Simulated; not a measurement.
# Bi2K2F12, a composed functional: a self-consistent calculation at fixed positions

Program: an electronic-structure code (development build), plane waves with its own PAW datasets. The cell is strained, with displaced atoms. It was generated, and needn't be a real material.

## Input

Lengths are in Å, energies in eV and positions fractional. Keys for the starting density, mixing and convergence are left out.

```yaml
crystal:
  lattice:
    - [5.122643, 0.002434, 0.076403]
    - [0.002434, 5.074561, 0.038642]
    - [0.146604, 0.074146, 9.827009]
  atoms:
    - { symbol: Bi, position: [0.014125, 0.038503, 0.255838] }
    - { symbol: Bi, position: [0.011034, 0.967523, 0.7519] }
    - { symbol: K, position: [0.482858, 0.489445, 0.995292] }
    - { symbol: K, position: [0.491994, 0.494246, 0.503654] }
    - { symbol: F, position: [0.312611, 0.727992, 0.2614] }
    - { symbol: F, position: [0.672683, 0.696199, 0.741319] }
    - { symbol: F, position: [0.694755, 0.31808, 0.23411] }
    - { symbol: F, position: [0.267277, 0.313448, 0.755211] }
    - { symbol: F, position: [0.245648, 0.130405, 0.109999] }
    - { symbol: F, position: [0.111989, 0.699335, 0.891058] }
    - { symbol: F, position: [0.71756, 0.859825, 0.099446] }
    - { symbol: F, position: [0.899013, 0.289343, 0.900095] }
    - { symbol: F, position: [0.718476, 0.11188, 0.603641] }
    - { symbol: F, position: [0.88059, 0.723248, 0.377049] }
    - { symbol: F, position: [0.25256, 0.852453, 0.612364] }
    - { symbol: F, position: [0.142509, 0.29785, 0.369159] }
kpoints:
  mp_grid: { grid: [4, 4, 2], shift: [0.0, 0.5, 0.0] }
magnetization:
  spin_polarized: false
scf:
  occupations: { method: gaussian, width: 0.0151 }
  lower_state_search: "off"
hamiltonian:
  pseudopotentials: { kind: paw }
  xc: { exchange: r2scan, correlation: pbesol }
basis:
  ecutwfc: 500
```

## Result

- Free energy: -37677.1978 eV per cell, -2354.8249 eV per atom (its zero depends on the PAW datasets)
- Energy extrapolated to zero smearing: -37677.1978 eV per cell
- Valence electrons: 132
- k-points at the start of the run: 16
- Spin: not polarised

Electrons near each atom are the smooth valence density's integral over a sphere (radii in Å: Bi 1.40, K 1.40, F 0.96). The spheres may overlap, only waves up to 11 Å⁻¹ are summed, and the values aren't ionic charges.

| Atom | Electrons |
|---|---|
| Bi 1 | 13.07 |
| Bi 2 | 12.77 |
| K 3 | 7.89 |
| K 4 | 7.88 |
| F 5 | 6.67 |
| F 6 | 6.65 |
| F 7 | 6.66 |
| F 8 | 6.66 |
| F 9 | 6.80 |
| F 10 | 6.72 |
| F 11 | 6.63 |
| F 12 | 6.63 |
| F 13 | 6.66 |
| F 14 | 6.69 |
| F 15 | 6.77 |
| F 16 | 6.80 |

Long-wave Fourier components of the smooth valence density, as its integral over the cell times exp(-iG·r), in electrons:

| h k l | d, Å | Re | Im |
|---|---|---|---|
| 0 0 1 | 9.823 | 1.25 | -0.80 |
| 1 0 0 | 5.121 | 16.2 | -4.47 |
| 0 1 0 | 5.074 | 10.2 | 0.92 |
| 0 0 2 | 4.911 | -24.8 | 0.69 |
| 1 0 1 | 4.597 | 2.24 | 0.71 |
| 0 1 1 | 4.536 | -6.46 | -3.66 |
| 1 0 -1 | 4.486 | 1.59 | 0.01 |
| 0 1 -1 | 4.481 | 3.89 | -1.38 |
| 1 1 0 | 3.606 | 23.8 | -2.00 |
| 1 -1 0 | 3.603 | 27.2 | 2.31 |
| 1 0 2 | 3.599 | -16.9 | 23.7 |
| 0 1 2 | 3.556 | -18.5 | -20.9 |
| 0 1 -2 | 3.503 | -18.2 | 19.5 |
| 1 0 -2 | 3.493 | -23.2 | -17.0 |

This state isn't known to be the ground state.
